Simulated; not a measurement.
# S4F3AlGd4, PBE: a self-consistent calculation at fixed positions

Program: an electronic-structure code (development build), plane waves with its own PAW datasets. The cell is a crystal's, with a point defect. It was generated, and needn't be a real material.

## Input

Lengths are in Å, energies in eV and positions fractional. Keys for the starting density, mixing and convergence are left out.

```yaml
crystal:
  lattice:
    - [7.768076, 0.00939, -0.014409]
    - [0.004695, 3.894997, -0.005621]
    - [-0.012892, -0.010058, 6.963382]
  atoms:
    - { symbol: S, position: [0.11862, 0.231324, 0.642237] }
    - { symbol: S, position: [0.619188, 0.251286, 0.64436] }
    - { symbol: S, position: [0.371932, 0.75358, 0.361789] }
    - { symbol: S, position: [0.874098, 0.749944, 0.359202] }
    - { symbol: F, position: [0.376669, 0.266131, 0.998176] }
    - { symbol: Al, position: [0.869353, 0.259535, 0.998765] }
    - { symbol: F, position: [0.126706, 0.752985, 0.994681] }
    - { symbol: F, position: [0.620736, 0.7448, 0.995722] }
    - { symbol: Gd, position: [0.120668, 0.259145, 0.221732], spin: 7.0 }
    - { symbol: Gd, position: [0.620883, 0.262744, 0.233491], spin: 7.0 }
    - { symbol: Gd, position: [0.374365, 0.756177, 0.775126], spin: -7.0 }
    - { symbol: Gd, position: [0.868696, 0.747794, 0.765085], spin: -7.0 }
kpoints:
  mp_grid: { grid: [3, 5, 3], shift: [0.0, 0.0, 0.5] }
magnetization:
  spin_polarized: true
scf:
  occupations: { method: gaussian, width: 0.0903 }
hamiltonian:
  pseudopotentials: { kind: paw }
  xc: pbe
basis:
  ecutwfc: 420
```

## Result

- Free energy: -43915.2950 eV per cell, -3659.6079 eV per atom (its zero depends on the PAW datasets)
- Energy extrapolated to zero smearing: -43915.2816 eV per cell
- Valence electrons: 120
- k-points at the start of the run: 23
- Spin: collinear
- Total spin moment of the cell: about -0.6 μB

Electrons near each atom are the smooth valence density's integral over a sphere (radii in Å: S 1.32, F 0.96, Al 1.40, Gd 1.40). The spheres may overlap, only waves up to 11 Å⁻¹ are summed, and the values aren't ionic charges. The spin moments are the program's own, from other spheres that don't overlap.

| Atom | Electrons | Spin moment, μB |
|---|---|---|
| S 1 | 5.36 | 0.01 |
| S 2 | 5.39 | 0.01 |
| S 3 | 5.38 | -0.02 |
| S 4 | 5.36 | -0.05 |
| F 5 | 6.72 | 0.00 |
| Al 6 | 2.52 | -0.08 |
| F 7 | 6.71 | -0.01 |
| F 8 | 6.71 | -0.01 |
| Gd 9 | 15.77 | 6.75 |
| Gd 10 | 15.77 | 6.76 |
| Gd 11 | 15.61 | -6.80 |
| Gd 12 | 15.95 | -6.88 |

Long-wave Fourier components of the smooth valence density, as its integral over the cell times exp(-iG·r), in electrons:

| h k l | d, Å | Re | Im |
|---|---|---|---|
| 1 0 0 | 7.768 | -3.68 | -2.77 |
| 0 0 1 | 6.963 | 17.4 | 0.72 |
| 1 0 -1 | 5.195 | -3.13 | -4.34 |
| 1 0 1 | 5.176 | -3.80 | -4.81 |
| 0 1 0 | 3.895 | -1.70 | 4.90 |
| 2 0 0 | 3.884 | 0.87 | -4.74 |
| 1 1 0 | 3.485 | -2.85 | 2.29 |
| 0 0 2 | 3.482 | -29.5 | 0.25 |
| 1 -1 0 | 3.478 | 4.09 | -3.88 |
| 0 1 -1 | 3.404 | 34.5 | 2.35 |
| 2 0 -1 | 3.397 | 35.2 | -3.62 |
| 0 1 1 | 3.395 | -36.8 | 6.50 |
| 2 0 1 | 3.387 | -34.9 | -6.98 |
| 1 0 -2 | 3.182 | -3.49 | -2.39 |

This state isn't known to be the ground state.
